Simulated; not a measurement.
# Yb2Cr2O8, r2SCAN: a self-consistent calculation at fixed positions

Program: an electronic-structure code (development build), plane waves with its own PAW datasets. The cell is a slab in vacuum. It was generated, and needn't be a real material.

## Input

Lengths are in Å, energies in eV and positions fractional. Keys for the starting density, mixing and convergence are left out.

```yaml
crystal:
  lattice:
    - [5.641168, 0.0, 0.0]
    - [-1.584572, 5.756444, 0.0]
    - [0.0, 0.0, 21.54446627]
  atoms:
    - { symbol: Yb, position: [0.333773, 0.64974, 0.5526999] }
    - { symbol: Yb, position: [0.720479, 0.238348, 0.50129867] }
    - { symbol: Cr, position: [0.122405, 0.891458, 0.44734894] }
    - { symbol: Cr, position: [0.50646, 0.497948, 0.39453287] }
    - { symbol: O, position: [0.948706, 0.062445, 0.45428477] }
    - { symbol: O, position: [0.695968, 0.90992, 0.5705645] }
    - { symbol: O, position: [0.582445, 0.392457, 0.58848607] }
    - { symbol: O, position: [0.038428, 0.262098, 0.57224129] }
    - { symbol: O, position: [0.116505, 0.832971, 0.60546714] }
    - { symbol: O, position: [0.012549, 0.612794, 0.48255275] }
    - { symbol: O, position: [0.483868, 0.522435, 0.46816014] }
    - { symbol: O, position: [0.378021, 0.982701, 0.48419181] }
kpoints:
  mp_grid: { grid: [4, 3, 1], shift: [0.0, 0.0, 0.0] }
magnetization:
  spin_polarized: false
scf:
  occupations: { method: fermi_dirac }
  lower_state_search: "off"
hamiltonian:
  pseudopotentials: { kind: paw }
  xc: r2scan
efield:
  axis: 3
  dipole_correction: true
basis:
  ecutwfc: 500
```

## Result

- Free energy: -38911.1580 eV per cell, -3242.5965 eV per atom (its zero depends on the PAW datasets)
- Energy extrapolated to zero smearing: -38910.7698 eV per cell
- Valence electrons: 124
- k-points at the start of the run: 7
- Spin: not polarised

Electrons near each atom are the smooth valence density's integral over a sphere (radii in Å: Yb 1.40, Cr 1.40, O 0.95). The spheres may overlap, only waves up to 11 Å⁻¹ are summed, and the values aren't ionic charges.

| Atom | Electrons |
|---|---|
| Yb 1 | 22.04 |
| Yb 2 | 22.11 |
| Cr 3 | 15.67 |
| Cr 4 | 13.87 |
| O 5 | 5.80 |
| O 6 | 5.34 |
| O 7 | 5.33 |
| O 8 | 5.30 |
| O 9 | 5.26 |
| O 10 | 5.64 |
| O 11 | 5.77 |
| O 12 | 5.82 |

Long-wave Fourier components of the smooth valence density, as its integral over the cell times exp(-iG·r), in electrons:

| h k l | d, Å | Re | Im |
|---|---|---|---|
| 0 0 1 | 21.544 | -114 | 3.00 |
| 0 0 2 | 10.772 | 88.2 | -5.73 |
| 0 0 3 | 7.181 | -54.7 | 7.53 |
| 0 1 0 | 5.756 | -9.69 | 5.08 |
| 0 1 1 | 5.561 | 4.65 | -2.46 |
| 0 1 -1 | 5.561 | 10.3 | -4.72 |
| 1 0 0 | 5.439 | -13.3 | -5.38 |
| 0 0 4 | 5.386 | 23.5 | -7.52 |
| 1 0 1 | 5.273 | 13.5 | 6.12 |
| 1 0 -1 | 5.273 | 9.03 | 2.05 |
| 0 1 2 | 5.077 | 2.90 | -0.10 |
| 0 1 -2 | 5.077 | -6.55 | -0.69 |
| 1 0 2 | 4.855 | -9.97 | -1.72 |
| 1 0 -2 | 4.855 | -2.43 | 0.61 |

This state isn't known to be the ground state.
